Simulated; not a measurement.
# Y2P4Cu2, a composed functional: a self-consistent calculation at fixed positions

Program: an electronic-structure code (development build), plane waves with its own PAW datasets. The cell is a known structure type with other elements put in, then strained and with its atoms displaced. It was generated, and needn't be a real material.

## Input

Lengths are in Å, energies in eV and positions fractional. Keys for the starting density, mixing and convergence are left out.

```yaml
crystal:
  lattice:
    - [3.73282, 0.084185, 0.046122]
    - [0.084185, 3.743313, -0.021409]
    - [0.117214, -0.054409, 9.675188]
  atoms:
    - { symbol: "Y", position: [0.260419, 0.257067, 0.235385] }
    - { symbol: "Y", position: [0.733907, 0.746174, 0.768667] }
    - { symbol: P, position: [0.762535, 0.257528, 0.997292] }
    - { symbol: P, position: [0.242979, 0.744194, 0.004096] }
    - { symbol: P, position: [0.752239, 0.755755, 0.339276] }
    - { symbol: P, position: [0.244674, 0.241026, 0.663806] }
    - { symbol: Cu, position: [0.750102, 0.248258, 0.49784] }
    - { symbol: Cu, position: [0.245565, 0.766895, 0.4957] }
kpoints:
  mp_grid: { grid: [3, 3, 1], shift: [0, 0, 0] }
magnetization:
  spin_polarized: false
scf:
  occupations: { method: fermi_dirac, width: 0.0235 }
hamiltonian:
  pseudopotentials: { kind: paw }
  xc:
    exchange: pbe
    correlation: pbe
    exx: { coeff: 0.414, omega: 0.101 }
basis:
  ecutwfc: 420
```

## Result

The hybrid ran on the mesh above. Its free energy and density were then corrected to a 5×5×2 mesh, by adding the change that a PBE run showed between the two meshes.

- Free energy: -23986.8487 eV per cell, -2998.3561 eV per atom (its zero depends on the PAW datasets)
- Valence electrons: 80
- k-points at the start of the run: 5
- Spin: not polarised

Electrons near each atom are the smooth valence density's integral over a sphere (radii in Å: Y 1.40, P 1.39, Cu 1.40). The spheres may overlap, only waves up to 11 Å⁻¹ are summed, and the values aren't ionic charges.

| Atom | Electrons |
|---|---|
| Y 1 | 8.93 |
| Y 2 | 8.91 |
| P 3 | 4.47 |
| P 4 | 4.47 |
| P 5 | 4.82 |
| P 6 | 4.76 |
| Cu 7 | 18.88 |
| Cu 8 | 18.89 |

Long-wave Fourier components of the smooth valence density, as its integral over the cell times exp(-iG·r), in electrons:

| h k l | d, Å | Re | Im |
|---|---|---|---|
| 0 0 1 | 9.672 | -30.5 | -0.77 |
| 0 0 2 | 4.836 | 22.1 | 1.78 |
| 0 1 0 | 3.740 | 1.45 | -0.08 |
| 1 0 0 | 3.729 | -0.19 | -0.02 |
| 1 0 1 | 3.509 | -8.62 | -0.09 |
| 0 1 -1 | 3.503 | 5.49 | 0.09 |
| 0 1 1 | 3.474 | -9.82 | 0.33 |
| 1 0 -1 | 3.451 | 7.85 | 0.29 |
| 0 0 3 | 3.224 | -25.6 | -1.89 |
| 1 0 2 | 2.989 | -3.68 | 0.08 |
| 0 1 -2 | 2.976 | 7.40 | -0.06 |
| 0 1 2 | 2.941 | -3.59 | 0.08 |
| 1 0 -2 | 2.918 | 6.23 | 0.21 |
| 1 1 0 | 2.703 | 18.7 | -1.14 |

This state isn't known to be the ground state.
